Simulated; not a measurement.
# Pb3Yb, PBE: a self-consistent calculation at fixed positions

Program: an electronic-structure code (development build), plane waves with its own PAW datasets. The cell is strained, with displaced atoms. It was generated, and needn't be a real material.

## Input

Lengths are in Å, energies in eV and positions fractional. Keys for the starting density, mixing and convergence are left out.

```yaml
crystal:
  lattice:
    - [4.996765, -0.010484, 0.010722]
    - [-0.010484, 4.941733, 0.018971]
    - [0.010722, 0.018971, 4.9235]
  atoms:
    - { symbol: Pb, position: [0.99503, 0.520004, 0.497347] }
    - { symbol: Pb, position: [0.504365, 0.99456, 0.485459] }
    - { symbol: Pb, position: [0.493449, 0.50731, 0.997318] }
    - { symbol: Yb, position: [0.008188, 0.008844, 0.990962] }
kpoints:
  mp_grid: { grid: [4, 4, 4], shift: [0.0, 0.5, 0.5] }
magnetization:
  spin_polarized: true
scf:
  occupations: { method: fermi_dirac }
hamiltonian:
  pseudopotentials: { kind: paw }
  xc: pbe
basis:
  ecutwfc: 420
```

## Result

- Free energy: -49515.5419 eV per cell, -12378.8855 eV per atom (its zero depends on the PAW datasets)
- Energy extrapolated to zero smearing: -49515.4920 eV per cell
- Valence electrons: 66
- k-points at the start of the run: 32
- Spin: collinear, with every site's spin moment under 0.01 μB

Electrons near each atom are the smooth valence density's integral over a sphere (radii in Å: Pb 1.40, Yb 1.40). The spheres may overlap, only waves up to 11 Å⁻¹ are summed, and the values aren't ionic charges.

| Atom | Electrons |
|---|---|
| Pb 1 | 12.01 |
| Pb 2 | 12.01 |
| Pb 3 | 12.01 |
| Yb 4 | 21.97 |

Long-wave Fourier components of the smooth valence density, as its integral over the cell times exp(-iG·r), in electrons:

| h k l | d, Å | Re | Im |
|---|---|---|---|
| 1 0 0 | 4.997 | 9.50 | -0.86 |
| 0 1 0 | 4.942 | 9.55 | 1.09 |
| 0 0 1 | 4.923 | 9.50 | 0.17 |
| 1 -1 0 | 3.521 | 9.22 | -0.01 |
| 1 0 1 | 3.515 | 9.13 | -0.28 |
| 1 1 0 | 3.506 | 9.06 | -1.18 |
| 0 1 1 | 3.501 | 9.15 | -1.74 |
| 1 0 -1 | 3.499 | 8.96 | -3.28 |
| 0 1 -1 | 3.474 | 8.94 | -2.17 |
| 1 1 1 | 2.868 | 37.2 | -0.58 |
| 1 -1 -1 | 2.867 | 37.1 | -0.44 |
| 1 -1 1 | 2.861 | 37.0 | 3.14 |
| 1 1 -1 | 2.845 | 36.7 | -4.12 |
| 2 0 0 | 2.498 | 32.4 | -0.96 |

This state isn't known to be the ground state.
